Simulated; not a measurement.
# Rh, a composed functional: a self-consistent calculation at fixed positions

Program: an electronic-structure code (development build), plane waves with its own PAW datasets. The cell is a known structure type with other elements put in, at an estimated volume. It was generated, and needn't be a real material.

## Input

Lengths are in Å, energies in eV and positions fractional. Keys for the starting density, mixing and convergence are left out.

```yaml
crystal:
  lattice:
    - [0.0, 1.907574, 1.907574]
    - [1.907574, 0.0, 1.907574]
    - [1.907574, 1.907574, 0.0]
  atoms:
    - { symbol: Rh, position: [0.0, 0.0, 0.0] }
kpoints:
  mp_grid: { grid: [5, 5, 5], shift: [0, 0, 0] }
magnetization:
  spin_polarized: false
scf:
  occupations: { method: fermi_dirac }
hamiltonian:
  pseudopotentials: { kind: paw }
  xc:
    exchange: hjs_pbesol
    correlation: pbesol
    exx: { coeff: 0.19, omega: 0.177 }
basis:
  ecutwfc: 420
```

## Result

The hybrid ran on the mesh above. Its free energy and density were then corrected to a 8×8×8 mesh, by adding the change that a PBEsol run showed between the two meshes.

- Free energy: -6353.3935 eV per cell, -6353.3935 eV per atom (its zero depends on the PAW datasets)
- Valence electrons: 17
- k-points at the start of the run: 10
- Spin: not polarised

Electrons near each atom are the smooth valence density's integral over a sphere (radii in Å: Rh 1.40). The spheres may overlap, only waves up to 11 Å⁻¹ are summed, and the values aren't ionic charges.

| Atom | Electrons |
|---|---|
| Rh 1 | 16.41 |

Long-wave Fourier components of the smooth valence density, as its integral over the cell times exp(-iG·r), in electrons:

| h k l | d, Å | Re | Im |
|---|---|---|---|
| 1 1 1 | 2.203 | 7.61 | 0.00 |
| 0 1 0 | 2.203 | 7.61 | 0.00 |
| 1 0 0 | 2.203 | 7.61 | 0.00 |
| 0 0 1 | 2.203 | 7.61 | 0.00 |
| 0 1 1 | 1.908 | 6.16 | 0.00 |
| 1 0 1 | 1.908 | 6.16 | 0.00 |
| 1 1 0 | 1.908 | 6.16 | 0.00 |
| 1 1 2 | 1.349 | 2.81 | 0.00 |
| 1 2 1 | 1.349 | 2.81 | 0.00 |
| 1 -1 0 | 1.349 | 2.81 | 0.00 |
| 2 1 1 | 1.349 | 2.81 | 0.00 |
| 0 1 -1 | 1.349 | 2.81 | 0.00 |
| 1 0 -1 | 1.349 | 2.81 | 0.00 |
| 0 1 2 | 1.150 | 1.60 | 0.00 |

This state isn't known to be the ground state.
